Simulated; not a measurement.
# AgHgCl6K2, a composed functional: a self-consistent calculation at fixed positions

Program: an electronic-structure code (development build), plane waves with its own PAW datasets. The cell is a known structure type with other elements put in, at an estimated volume. It was generated, and needn't be a real material.

## Input

Lengths are in Å, energies in eV and positions fractional. Keys for the starting density, mixing and convergence are left out.

```yaml
crystal:
  lattice:
    - [0.0, 7.231377, 0.0]
    - [7.231377, 0.0, 0.0]
    - [3.615688, 3.615688, -5.290231]
  atoms:
    - { symbol: Ag, position: [0.0, 0.0, 0.0] }
    - { symbol: Hg, position: [0.5, 0.5, 0.0] }
    - { symbol: Cl, position: [0.288, 0.288, 0.424] }
    - { symbol: Cl, position: [0.712, 0.712, 0.576] }
    - { symbol: K, position: [0.75, 0.25, 0.5] }
    - { symbol: K, position: [0.25, 0.75, 0.5] }
    - { symbol: Cl, position: [0.218, 0.218, 0.0] }
    - { symbol: Cl, position: [0.218, 0.782, 0.0] }
    - { symbol: Cl, position: [0.782, 0.782, 0.0] }
    - { symbol: Cl, position: [0.782, 0.218, 0.0] }
kpoints:
  mp_grid: { grid: [3, 3, 4], shift: [0.0, 0.0, 0.0] }
magnetization:
  spin_polarized: false
scf:
  occupations: { method: fermi_dirac }
  lower_state_search: "off"
hamiltonian:
  pseudopotentials: { kind: paw }
  xc: { exchange: r2scan, correlation: pbesol }
basis:
  ecutwfc: 500
```

## Result

- Free energy: -31077.2943 eV per cell, -3107.7294 eV per atom (its zero depends on the PAW datasets)
- Energy extrapolated to zero smearing: -31077.2351 eV per cell
- Valence electrons: 99
- k-points at the start of the run: 14
- Spin: not polarised

Electrons near each atom are the smooth valence density's integral over a sphere (radii in Å: Ag 1.40, Hg 1.40, Cl 1.28, K 1.40). The spheres may overlap, only waves up to 11 Å⁻¹ are summed, and the values aren't ionic charges.

| Atom | Electrons |
|---|---|
| Ag 1 | 18.56 |
| Hg 2 | 18.71 |
| Cl 3 | 6.34 |
| Cl 4 | 6.34 |
| K 5 | 7.77 |
| K 6 | 7.77 |
| Cl 7 | 6.35 |
| Cl 8 | 6.35 |
| Cl 9 | 6.35 |
| Cl 10 | 6.35 |

Long-wave Fourier components of the smooth valence density, as its integral over the cell times exp(-iG·r), in electrons:

| h k l | d, Å | Re | Im |
|---|---|---|---|
| 0 1 0 | 5.970 | 1.39 | 0.00 |
| 0 1 1 | 5.970 | 1.39 | 0.00 |
| 1 0 0 | 5.970 | 1.39 | 0.00 |
| 1 0 1 | 5.970 | 1.39 | 0.00 |
| 0 0 1 | 5.290 | 31.8 | 0.00 |
| 1 1 1 | 5.113 | 30.8 | 0.00 |
| 1 -1 0 | 5.113 | 30.8 | 0.00 |
| 1 1 0 | 3.677 | 32.9 | 0.00 |
| 1 -1 1 | 3.677 | 32.9 | 0.00 |
| 1 -1 -1 | 3.677 | 32.9 | 0.00 |
| 1 1 2 | 3.677 | 32.9 | 0.00 |
| 0 2 1 | 3.616 | 32.3 | 0.00 |
| 2 0 1 | 3.616 | 32.3 | 0.00 |
| 0 1 -1 | 3.170 | 8.10 | 0.00 |

This state isn't known to be the ground state.
